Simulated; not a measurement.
# Sn2As4, r2SCAN +U: a self-consistent calculation at fixed positions

Program: an electronic-structure code (development build), plane waves with its own PAW datasets. The cell is a known structure type with other elements put in, at an estimated volume. It was generated, and needn't be a real material.

## Input

Lengths are in Å, energies in eV and positions fractional. Keys for the starting density, mixing and convergence are left out.

```yaml
crystal:
  lattice:
    - [0.0, 5.401175, 0.0]
    - [5.401175, 0.0, 0.0]
    - [2.700587, 2.700587, -4.872953]
  atoms:
    - { symbol: Sn, position: [0.5, 0.5, 0.0] }
    - { symbol: As, position: [0.3882, 0.8944, 0.7436] }
    - { symbol: As, position: [0.1056, 0.1318, 0.2564] }
    - { symbol: As, position: [0.8682, 0.362, 0.7436] }
    - { symbol: As, position: [0.638, 0.6118, 0.2564] }
    - { symbol: Sn, position: [0.25, 0.75, 0.5] }
kpoints:
  mp_grid: { grid: [4, 4, 4], shift: [0.0, 0.0, 0.0] }
magnetization:
  spin_polarized: false
scf:
  occupations: { method: fermi_dirac }
  lower_state_search: "off"
hamiltonian:
  pseudopotentials: { kind: paw }
  xc: r2scan
  hubbard:
    projectors: all-electron-ortho-atomic
    sites: [{ species: As, l: p, u_eff: 7.2 }]
basis:
  ecutwfc: 500
```

## Result

- Free energy: -31508.5747 eV per cell, -5251.4291 eV per atom (its zero depends on the PAW datasets)
- Energy extrapolated to zero smearing: -31508.5380 eV per cell
- Valence electrons: 88
- k-points at the start of the run: 14
- Spin: not polarised

Electrons near each atom are the smooth valence density's integral over a sphere (radii in Å: Sn 1.40, As 1.40). The spheres may overlap, only waves up to 11 Å⁻¹ are summed, and the values aren't ionic charges.

| Atom | Electrons |
|---|---|
| Sn 1 | 12.96 |
| As 2 | 14.33 |
| As 3 | 14.33 |
| As 4 | 14.33 |
| As 5 | 14.33 |
| Sn 6 | 12.86 |

Eigenvalues of the Hubbard occupation matrices (for one spin):

- As 2 4p: 0.43 0.61 0.76
- As 3 4p: 0.43 0.61 0.76
- As 4 4p: 0.43 0.61 0.76
- As 5 4p: 0.43 0.61 0.76

Long-wave Fourier components of the smooth valence density, as its integral over the cell times exp(-iG·r), in electrons:

| h k l | d, Å | Re | Im |
|---|---|---|---|
| 0 0 1 | 4.873 | -2.02 | 0.00 |
| 0 1 0 | 4.724 | -10.0 | 7.82 |
| 1 0 0 | 4.724 | -10.0 | -7.82 |
| 0 1 1 | 4.724 | -10.0 | -7.82 |
| 1 0 1 | 4.724 | -10.0 | 7.82 |
| 1 -1 0 | 3.819 | -0.15 | 0.00 |
| 1 1 1 | 3.819 | -0.15 | 0.00 |
| 1 1 0 | 3.006 | 16.3 | -40.1 |
| 1 1 2 | 3.006 | 16.3 | 40.1 |
| 1 -1 1 | 3.006 | 16.3 | -40.1 |
| 1 -1 -1 | 3.006 | 16.3 | 40.1 |
| 0 1 2 | 2.784 | -8.17 | 9.80 |
| 0 1 -1 | 2.784 | -8.17 | -9.80 |
| 1 0 2 | 2.784 | -8.17 | -9.80 |

A later search on this cell and these settings reached a state 82 meV per atom lower, so the state above isn't the ground state.
